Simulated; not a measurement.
# Hg4Cd4Tl4S4, LDA: a self-consistent calculation at fixed positions

Program: an electronic-structure code (development build), plane waves with its own PAW datasets. The cell is a known structure type with other elements put in, at an estimated volume. It was generated, and needn't be a real material.

## Input

Lengths are in Å, energies in eV and positions fractional. Keys for the starting density, mixing and convergence are left out.

```yaml
crystal:
  lattice:
    - [9.02832, 0.0, 0.0]
    - [4.51416, -9.208023, 0.0]
    - [0.0, 0.0, -4.62261]
  atoms:
    - { symbol: Hg, position: [0.7382, 0.0, 0.5] }
    - { symbol: Hg, position: [0.2618, 0.0, 0.5] }
    - { symbol: Hg, position: [0.8529, 0.2942, 0.5] }
    - { symbol: Hg, position: [0.1471, 0.7058, 0.5] }
    - { symbol: Cd, position: [0.5736, 0.2794, 0.0] }
    - { symbol: Cd, position: [0.4264, 0.7206, 0.0] }
    - { symbol: Cd, position: [0.853, 0.7206, 0.0] }
    - { symbol: Cd, position: [0.147, 0.2794, 0.0] }
    - { symbol: Tl, position: [0.7525, 0.495, 0.0] }
    - { symbol: Tl, position: [0.2475, 0.505, 0.0] }
    - { symbol: Tl, position: [0.5, 0.0, 0.0] }
    - { symbol: Tl, position: [0.0, 0.0, 0.0] }
    - { symbol: S, position: [0.6078, 0.2586, 0.5] }
    - { symbol: S, position: [0.3922, 0.7414, 0.5] }
    - { symbol: S, position: [0.8664, 0.7414, 0.5] }
    - { symbol: S, position: [0.1336, 0.2586, 0.5] }
kpoints:
  mp_grid: { grid: [3, 2, 4], shift: [0.5, 0.0, 0.0] }
magnetization:
  spin_polarized: false
scf:
  occupations: { method: fermi_dirac }
  lower_state_search: "off"
hamiltonian:
  pseudopotentials: { kind: paw }
  xc: lda
basis:
  ecutwfc: 420
```

## Result

- Free energy: -134620.3788 eV per cell, -8413.7737 eV per atom (its zero depends on the PAW datasets)
- Energy extrapolated to zero smearing: -134620.2448 eV per cell
- Valence electrons: 236
- k-points at the start of the run: 12
- Spin: not polarised

Electrons near each atom are the smooth valence density's integral over a sphere (radii in Å: Hg 1.40, Cd 1.40, Tl 1.40, S 1.32). The spheres may overlap, only waves up to 11 Å⁻¹ are summed, and the values aren't ionic charges.

| Atom | Electrons |
|---|---|
| Hg 1 | 18.73 |
| Hg 2 | 18.73 |
| Hg 3 | 18.74 |
| Hg 4 | 18.74 |
| Cd 5 | 18.97 |
| Cd 6 | 18.97 |
| Cd 7 | 18.97 |
| Cd 8 | 18.97 |
| Tl 9 | 11.34 |
| Tl 10 | 11.34 |
| Tl 11 | 11.29 |
| Tl 12 | 11.23 |
| S 13 | 5.57 |
| S 14 | 5.57 |
| S 15 | 5.57 |
| S 16 | 5.57 |

Long-wave Fourier components of the smooth valence density, as its integral over the cell times exp(-iG·r), in electrons:

| h k l | d, Å | Re | Im |
|---|---|---|---|
| 0 1 0 | 9.208 | 12.2 | 0.00 |
| 1 0 0 | 8.107 | 7.84 | 0.00 |
| 1 1 0 | 8.107 | 7.84 | 0.00 |
| 1 2 0 | 5.076 | -19.8 | 0.00 |
| 1 -1 0 | 5.076 | -19.8 | 0.00 |
| 0 0 1 | 4.623 | 23.9 | 0.00 |
| 0 2 0 | 4.604 | -34.8 | 0.00 |
| 2 1 0 | 4.514 | -36.5 | 0.00 |
| 0 1 1 | 4.131 | -33.1 | 0.00 |
| 0 1 -1 | 4.131 | -33.1 | 0.00 |
| 2 0 0 | 4.053 | -27.2 | 0.00 |
| 2 2 0 | 4.053 | -27.2 | 0.00 |
| 1 0 1 | 4.016 | -24.0 | 0.00 |
| 1 0 -1 | 4.016 | -24.0 | 0.00 |

This state isn't known to be the ground state.
